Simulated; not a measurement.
# Re2Fe2Si2, PBE +U: a self-consistent calculation at fixed positions

Program: an electronic-structure code (development build), plane waves with its own PAW datasets. The cell is a known structure type with other elements put in, at an estimated volume. It was generated, and needn't be a real material.

## Input

Lengths are in Å, energies in eV and positions fractional. Keys for the starting density, mixing and convergence are left out.

```yaml
crystal:
  lattice:
    - [3.020714, 0.0, 0.0]
    - [0.0, 3.020714, 0.0]
    - [0.0, 0.0, 7.616565]
  atoms:
    - { symbol: Re, position: [0.75, 0.75, 0.73063], spin: 2.0 }
    - { symbol: Re, position: [0.25, 0.25, 0.26937], spin: 2.0 }
    - { symbol: Fe, position: [0.25, 0.25, 0.9146], spin: -4.0 }
    - { symbol: Fe, position: [0.75, 0.75, 0.0854], spin: -4.0 }
    - { symbol: Si, position: [0.75, 0.75, 0.4152] }
    - { symbol: Si, position: [0.25, 0.25, 0.5848] }
kpoints:
  mp_grid: { grid: [6, 6, 3], shift: [0.0, 0.0, 0.0] }
magnetization:
  spin_polarized: true
scf:
  occupations: { method: gaussian, width: 0.0222 }
hamiltonian:
  pseudopotentials: { kind: paw }
  xc: pbe
  hubbard:
    sites: [{ species: Fe, l: d, u_eff: 3.35 }]
    projectors: all-electron-ortho-atomic
basis:
  ecutwfc: 420
```

## Result

- Free energy: -31963.9991 eV per cell, -5327.3332 eV per atom (its zero depends on the PAW datasets)
- Energy extrapolated to zero smearing: -31963.9988 eV per cell
- Valence electrons: 70
- k-points at the start of the run: 56 (the crystal's symmetry wasn't imposed)
- Spin: collinear
- Total spin moment of the cell: about -6.1 μB

Electrons near each atom are the smooth valence density's integral over a sphere (radii in Å: Re 1.40, Fe 1.40, Si 1.40). The spheres may overlap, only waves up to 11 Å⁻¹ are summed, and the values aren't ionic charges. The spin moments are the program's own, from other spheres that don't overlap.

| Atom | Electrons | Spin moment, μB |
|---|---|---|
| Re 1 | 14.39 | -0.18 |
| Re 2 | 14.39 | -0.18 |
| Fe 3 | 16.21 | -2.81 |
| Fe 4 | 16.21 | -2.81 |
| Si 5 | 4.70 | -0.03 |
| Si 6 | 4.70 | -0.03 |

Long-wave Fourier components of the smooth valence density, as its integral over the cell times exp(-iG·r), in electrons:

| h k l | d, Å | Re | Im |
|---|---|---|---|
| 0 0 1 | 7.617 | 16.9 | 0.00 |
| 0 0 2 | 3.808 | -5.75 | 0.00 |
| 0 1 1 | 2.808 | -3.11 | 0.00 |
| 0 1 -1 | 2.808 | 3.11 | 0.00 |
| 1 0 1 | 2.808 | -3.11 | 0.00 |
| 1 0 -1 | 2.808 | 3.11 | 0.00 |
| 0 0 3 | 2.539 | 4.24 | 0.00 |
| 0 1 2 | 2.367 | 19.4 | 0.00 |
| 0 1 -2 | 2.367 | -19.4 | 0.00 |
| 1 0 2 | 2.367 | 19.4 | 0.00 |
| 1 0 -2 | 2.367 | -19.4 | 0.00 |
| 1 1 0 | 2.136 | -28.4 | 0.00 |
| 1 -1 0 | 2.136 | 28.4 | 0.00 |
| 1 1 1 | 2.057 | -13.4 | 0.00 |

This state isn't known to be the ground state.
